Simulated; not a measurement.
# K4As4Sn4, r2SCAN: a self-consistent calculation at fixed positions

Program: an electronic-structure code (development build), plane waves with its own PAW datasets. The cell is a slab in vacuum. It was generated, and needn't be a real material.

## Input

Lengths are in Å, energies in eV and positions fractional. Keys for the starting density, mixing and convergence are left out.

```yaml
crystal:
  lattice:
    - [4.152702, 0.0, 0.0]
    - [0.197347, -12.976708, 0.0]
    - [0.0, 0.0, 22.98292517]
  atoms:
    - { symbol: K, position: [0.904887, 0.998912, 0.47086566] }
    - { symbol: K, position: [0.405433, 0.001905, 0.62957292] }
    - { symbol: K, position: [0.415607, 0.493579, 0.42668373] }
    - { symbol: K, position: [0.894744, 0.505516, 0.57794103] }
    - { symbol: As, position: [0.920888, 0.670557, 0.47462703] }
    - { symbol: As, position: [0.398352, 0.665764, 0.63016022] }
    - { symbol: As, position: [0.383125, 0.17378, 0.42012224] }
    - { symbol: As, position: [0.901598, 0.170895, 0.57898176] }
    - { symbol: Sn, position: [0.91023, 0.270502, 0.36983978] }
    - { symbol: Sn, position: [0.411699, 0.281061, 0.52316517] }
    - { symbol: Sn, position: [0.939986, 0.779731, 0.37221825] }
    - { symbol: Sn, position: [0.430406, 0.769834, 0.52132966] }
kpoints:
  mp_grid: { grid: [4, 2, 1], shift: [0.0, 0.0, 0.0] }
magnetization:
  spin_polarized: false
scf:
  occupations: { method: cold, width: 0.0193 }
  lower_state_search: "off"
hamiltonian:
  pseudopotentials: { kind: paw }
  xc: r2scan
efield:
  axis: 3
  dipole_correction: true
basis:
  ecutwfc: 500
```

## Result

- Free energy: -49782.7807 eV per cell, -4148.5651 eV per atom (its zero depends on the PAW datasets)
- Energy extrapolated to zero smearing: -49782.7802 eV per cell
- Valence electrons: 152
- k-points at the start of the run: 6
- Spin: not polarised

Electrons near each atom are the smooth valence density's integral over a sphere (radii in Å: K 1.40, As 1.40, Sn 1.40). The spheres may overlap, only waves up to 11 Å⁻¹ are summed, and the values aren't ionic charges.

| Atom | Electrons |
|---|---|
| K 1 | 7.84 |
| K 2 | 7.82 |
| K 3 | 7.83 |
| K 4 | 7.86 |
| As 5 | 14.11 |
| As 6 | 13.72 |
| As 7 | 14.06 |
| As 8 | 13.93 |
| Sn 9 | 12.14 |
| Sn 10 | 12.14 |
| Sn 11 | 12.01 |
| Sn 12 | 12.20 |

Long-wave Fourier components of the smooth valence density, as the integral over the cell of the density times exp(-iG·r), in electrons:

| h k l | d, Å | Re | Im |
|---|---|---|---|
| 0 0 1 | 22.983 | -128 | -2.69 |
| 0 1 0 | 12.977 | -0.92 | -0.41 |
| 0 0 2 | 11.492 | 70.4 | 3.57 |
| 0 1 1 | 11.300 | -6.42 | 0.56 |
| 0 1 -1 | 11.300 | 8.76 | 1.88 |
| 0 1 2 | 8.603 | 7.00 | -0.91 |
| 0 1 -2 | 8.603 | -10.5 | -3.10 |
| 0 0 3 | 7.661 | -10.7 | -2.43 |
| 0 1 3 | 6.597 | 0.35 | -1.73 |
| 0 1 -3 | 6.597 | 4.03 | 0.61 |
| 0 2 0 | 6.488 | -45.5 | -31.0 |
| 0 2 1 | 6.244 | 49.8 | 40.4 |
| 0 2 -1 | 6.244 | 25.6 | 12.6 |
| 0 0 4 | 5.746 | -23.5 | 0.53 |

This state isn't known to be the ground state.
